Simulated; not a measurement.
# Cs4Sn2As4, r2SCAN: a self-consistent calculation at fixed positions

Program: an electronic-structure code (development build), plane waves with its own PAW datasets. The cell matches entry 1008524 of the Crystallography Open Database, at 1.008 times its volume per atom.

## Input

Lengths are in Å, energies in eV and positions fractional. Keys for the starting density, mixing and convergence are left out.

```yaml
crystal:
  lattice:
    - [0.0, 0.0, 6.971492]
    - [7.34799, -3.876783, 3.485746]
    - [7.34799, 3.876783, -3.485746]
  atoms:
    - { symbol: Cs, position: [0.34, 0.0129, 0.6929] }
    - { symbol: Cs, position: [0.66, 0.9871, 0.3071] }
    - { symbol: Cs, position: [0.16, 0.6929, 0.0129] }
    - { symbol: Cs, position: [0.84, 0.3071, 0.9871] }
    - { symbol: Sn, position: [0.25, 0.5, 0.5] }
    - { symbol: Sn, position: [0.75, 0.5, 0.5] }
    - { symbol: As, position: [0.3252, 0.773, 0.4234] }
    - { symbol: As, position: [0.6748, 0.227, 0.5766] }
    - { symbol: As, position: [0.1748, 0.4234, 0.773] }
    - { symbol: As, position: [0.8252, 0.5766, 0.227] }
kpoints:
  mp_grid: { grid: [4, 3, 3], shift: [0.0, 0.5, 0.5] }
magnetization:
  spin_polarized: false
scf:
  occupations: { method: fermi_dirac }
  lower_state_search: "off"
hamiltonian:
  pseudopotentials: { kind: paw }
  xc: r2scan
basis:
  ecutwfc: 500
```

## Result

- Free energy: -54285.1444 eV per cell, -5428.5144 eV per atom (its zero depends on the PAW datasets)
- Energy extrapolated to zero smearing: -54285.1441 eV per cell
- Valence electrons: 124
- k-points at the start of the run: 14
- Spin: not polarised

Electrons near each atom are the smooth valence density's integral over a sphere (radii in Å: Cs 1.40, Sn 1.40, As 1.40). The spheres may overlap, only waves up to 11 Å⁻¹ are summed, and the values aren't ionic charges.

| Atom | Electrons |
|---|---|
| Cs 1 | 6.69 |
| Cs 2 | 6.69 |
| Cs 3 | 6.69 |
| Cs 4 | 6.69 |
| Sn 5 | 12.30 |
| Sn 6 | 12.30 |
| As 7 | 14.07 |
| As 8 | 14.07 |
| As 9 | 14.07 |
| As 10 | 14.07 |

Long-wave Fourier components of the smooth valence density, as its integral over the cell times exp(-iG·r), in electrons:

| h k l | d, Å | Re | Im |
|---|---|---|---|
| 0 1 1 | 7.348 | 35.7 | 0.00 |
| 0 0 1 | 6.858 | -36.2 | 0.00 |
| 0 1 0 | 6.858 | -36.2 | 0.00 |
| 1 0 -2 | 4.236 | -25.0 | 0.00 |
| 1 1 1 | 4.236 | -25.0 | 0.00 |
| 1 2 0 | 4.236 | 25.0 | 0.00 |
| 1 -1 -1 | 4.236 | 25.0 | 0.00 |
| 0 1 2 | 4.141 | -23.5 | 0.00 |
| 0 2 1 | 4.141 | -23.5 | 0.00 |
| 0 1 -1 | 3.877 | -15.5 | 0.00 |
| 0 2 2 | 3.674 | -30.9 | 0.00 |
| 2 1 -1 | 3.486 | 42.2 | 0.00 |
| 0 0 2 | 3.429 | 11.0 | 0.00 |
| 0 2 0 | 3.429 | 11.0 | 0.00 |

This state isn't known to be the ground state.
